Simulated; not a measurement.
# PrCsSe2, r2SCAN: a self-consistent calculation at fixed positions

Program: an electronic-structure code (development build), plane waves with its own PAW datasets. The cell is a known structure type with other elements put in, then strained and with its atoms displaced. It was generated, and needn't be a real material.

## Input

Lengths are in Å, energies in eV and positions fractional. Keys for the starting density, mixing and convergence are left out.

```yaml
crystal:
  lattice:
    - [2.178692, 3.888721, 0.021508]
    - [-2.236456, 3.922071, 0.038883]
    - [-0.010989, -2.542909, 7.902627]
  atoms:
    - { symbol: Pr, position: [0.556225, 0.433137, 0.531745] }
    - { symbol: Cs, position: [0.950791, 0.054784, 0.069891] }
    - { symbol: Se, position: [0.225538, 0.245231, 0.733688] }
    - { symbol: Se, position: [0.86122, 0.697792, 0.315508] }
kpoints:
  mp_grid: { grid: [5, 5, 3], shift: [0.5, 0.0, 0.5] }
magnetization:
  spin_polarized: false
scf:
  occupations: { method: fermi_dirac }
  lower_state_search: standard
hamiltonian:
  pseudopotentials: { kind: paw }
  xc: r2scan
basis:
  ecutwfc: 500
```

## Result

- Free energy: -23596.5722 eV per cell, -5899.1431 eV per atom (its zero depends on the PAW datasets)
- Energy extrapolated to zero smearing: -23596.3932 eV per cell
- Valence electrons: 54
- k-points at the start of the run: 38
- Spin: not polarised

Electrons near each atom are the smooth valence density's integral over a sphere (radii in Å: Pr 1.40, Cs 1.40, Se 1.40). The spheres may overlap, only waves up to 11 Å⁻¹ are summed, and the values aren't ionic charges.

| Atom | Electrons |
|---|---|
| Pr 1 | 10.30 |
| Cs 2 | 6.75 |
| Se 3 | 15.09 |
| Se 4 | 15.16 |

Long-wave Fourier components of the smooth valence density, as its integral over the cell times exp(-iG·r), in electrons:

| h k l | d, Å | Re | Im |
|---|---|---|---|
| 0 0 1 | 7.922 | -11.8 | 0.24 |
| 0 0 2 | 3.961 | -11.2 | 0.28 |
| 1 1 -1 | 3.844 | -3.51 | -0.24 |
| 0 1 0 | 3.826 | -6.20 | -5.15 |
| 1 0 0 | 3.771 | 7.41 | 1.06 |
| 1 1 0 | 3.727 | -12.3 | 2.58 |
| 0 1 -1 | 3.663 | -11.5 | -2.89 |
| 1 0 -1 | 3.635 | -14.1 | 4.60 |
| 0 1 1 | 3.263 | 31.6 | -0.52 |
| 1 1 -2 | 3.240 | 29.8 | 10.1 |
| 1 0 1 | 3.214 | 24.7 | -11.0 |
| 1 1 1 | 3.040 | 8.01 | -3.39 |
| 0 1 -2 | 2.979 | 10.6 | 3.69 |
| 1 0 -2 | 2.976 | -2.48 | 2.53 |

This state isn't known to be the ground state.
